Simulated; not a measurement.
# Sb2Te2I2, PBE: a self-consistent calculation at fixed positions

Program: an electronic-structure code (development build), plane waves with its own PAW datasets. The cell is strained, with displaced atoms. It was generated, and needn't be a real material.

## Input

Lengths are in Å, energies in eV and positions fractional. Keys for the starting density, mixing and convergence are left out.

```yaml
crystal:
  lattice:
    - [7.622338, 0.004181, -0.001752]
    - [0.414334, 6.006401, 3.960305]
    - [-1.187777, -1.022804, 3.959822]
  atoms:
    - { symbol: Sb, position: [0.746279, 0.508749, 0.615695] }
    - { symbol: Sb, position: [0.292023, 0.449451, 0.451383] }
    - { symbol: Te, position: [0.0725, 0.251917, 0.884544] }
    - { symbol: Te, position: [0.896864, 0.712489, 0.085964] }
    - { symbol: I, position: [0.598278, 0.209864, 0.178723] }
    - { symbol: I, position: [0.384353, 0.842146, 0.786352] }
kpoints:
  mp_grid: { grid: [3, 3, 5], shift: [0.5, 0.5, 0.5] }
magnetization:
  spin_polarized: false
scf:
  occupations: { method: fermi_dirac }
  lower_state_search: "off"
hamiltonian:
  pseudopotentials: { kind: paw }
  xc: pbe
basis:
  ecutwfc: 420
```

## Result

- Free energy: -41955.2356 eV per cell, -6992.5393 eV per atom (its zero depends on the PAW datasets)
- Energy extrapolated to zero smearing: -41955.2326 eV per cell
- Valence electrons: 96
- k-points at the start of the run: 23
- Spin: not polarised

Electrons near each atom are the smooth valence density's integral over a sphere (radii in Å: Sb 1.40, Te 1.40, I 1.40). The spheres may overlap, only waves up to 11 Å⁻¹ are summed, and the values aren't ionic charges.

| Atom | Electrons |
|---|---|
| Sb 1 | 13.01 |
| Sb 2 | 12.78 |
| Te 3 | 14.05 |
| Te 4 | 14.05 |
| I 5 | 15.06 |
| I 6 | 15.02 |

Long-wave Fourier components of the smooth valence density, as its integral over the cell times exp(-iG·r), in electrons:

| h k l | d, Å | Re | Im |
|---|---|---|---|
| 1 0 0 | 7.233 | -3.48 | 1.47 |
| 0 1 0 | 6.805 | -17.0 | -5.67 |
| 1 1 0 | 5.384 | -10.0 | -4.31 |
| 1 -1 0 | 4.617 | -5.63 | -7.12 |
| 1 0 -1 | 3.961 | 0.77 | 2.36 |
| 0 1 1 | 3.960 | 9.11 | 1.99 |
| 0 0 1 | 3.868 | 8.32 | 6.38 |
| 1 -1 -1 | 3.866 | 7.41 | -1.06 |
| 2 0 0 | 3.617 | -3.95 | 6.94 |
| 2 1 0 | 3.417 | -17.5 | -6.96 |
| 0 2 0 | 3.403 | -16.4 | 5.14 |
| 1 2 0 | 3.278 | 11.7 | -9.50 |
| 2 0 -1 | 3.180 | 30.6 | -0.67 |
| 1 1 1 | 3.180 | 29.9 | -2.05 |

This state isn't known to be the ground state.
